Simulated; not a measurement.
# Mn4Co4Si4, PBE: a self-consistent calculation at fixed positions

Program: an electronic-structure code (development build), plane waves with its own PAW datasets. The cell is disordered. It was generated, and needn't be a real material.

## Input

Lengths are in Å, energies in eV and positions fractional. Keys for the starting density, mixing and convergence are left out.

```yaml
crystal:
  lattice:
    - [5.315361, -0.122113, 0.007013]
    - [0.25774, 6.913663, -0.710451]
    - [1.050893, 0.095656, 4.40918]
  atoms:
    - { symbol: Mn, position: [0.323883, 0.945691, 0.599058] }
    - { symbol: Mn, position: [0.487631, 0.250128, 0.816619] }
    - { symbol: Mn, position: [0.08239, 0.511424, 0.115101] }
    - { symbol: Mn, position: [0.913629, 0.78262, 0.85445] }
    - { symbol: Co, position: [0.018579, 0.985479, 0.27887] }
    - { symbol: Co, position: [0.449885, 0.864106, 0.054443] }
    - { symbol: Co, position: [0.594838, 0.544279, 0.086054] }
    - { symbol: Co, position: [0.767776, 0.246421, 0.189703] }
    - { symbol: Si, position: [0.717859, 0.756477, 0.432408] }
    - { symbol: Si, position: [0.334655, 0.321153, 0.363821] }
    - { symbol: Si, position: [0.006437, 0.20641, 0.692552] }
    - { symbol: Si, position: [0.412619, 0.567766, 0.669648] }
kpoints:
  mp_grid: { grid: [4, 3, 4], shift: [0.0, 0.5, 0.0] }
magnetization:
  spin_polarized: false
scf:
  occupations: { method: fermi_dirac }
  lower_state_search: "off"
hamiltonian:
  pseudopotentials: { kind: paw }
  xc: pbe
basis:
  ecutwfc: 420
```

## Result

- Free energy: -38638.2798 eV per cell, -3219.8567 eV per atom (its zero depends on the PAW datasets)
- Energy extrapolated to zero smearing: -38637.9346 eV per cell
- Valence electrons: 144
- k-points at the start of the run: 26
- Spin: not polarised

Electrons near each atom are the smooth valence density's integral over a sphere (radii in Å: Mn 1.40, Co 1.39, Si 1.40). The spheres may overlap, only waves up to 11 Å⁻¹ are summed, and the values aren't ionic charges.

| Atom | Electrons |
|---|---|
| Mn 1 | 14.80 |
| Mn 2 | 14.74 |
| Mn 3 | 14.59 |
| Mn 4 | 14.61 |
| Co 5 | 16.88 |
| Co 6 | 16.76 |
| Co 7 | 17.24 |
| Co 8 | 16.90 |
| Si 9 | 3.92 |
| Si 10 | 4.08 |
| Si 11 | 3.60 |
| Si 12 | 3.90 |

Long-wave Fourier components of the smooth valence density, as the integral over the cell of the density times exp(-iG·r), in electrons:

| h k l | d, Å | Re | Im |
|---|---|---|---|
| 0 1 0 | 6.934 | 10.1 | 5.83 |
| 1 0 0 | 5.168 | -8.07 | 3.60 |
| 0 0 1 | 4.397 | 35.7 | -18.7 |
| 1 1 0 | 4.207 | 15.1 | -7.89 |
| 1 -1 0 | 4.083 | -3.59 | -18.5 |
| 0 1 -1 | 3.846 | -14.8 | 1.54 |
| 1 0 1 | 3.819 | 2.68 | -0.57 |
| 0 1 1 | 3.593 | -25.9 | 12.4 |
| 0 2 0 | 3.467 | 4.99 | 17.6 |
| 1 -1 1 | 3.407 | 15.1 | 8.10 |
| 1 1 1 | 3.287 | -19.1 | -20.0 |
| 1 0 -1 | 3.018 | -20.9 | 28.6 |
| 1 2 0 | 2.922 | 21.7 | -29.3 |
| 1 1 -1 | 2.841 | 13.4 | 25.7 |

This state isn't known to be the ground state. Spin polarisation was switched off, and a magnetic state may lie much lower.
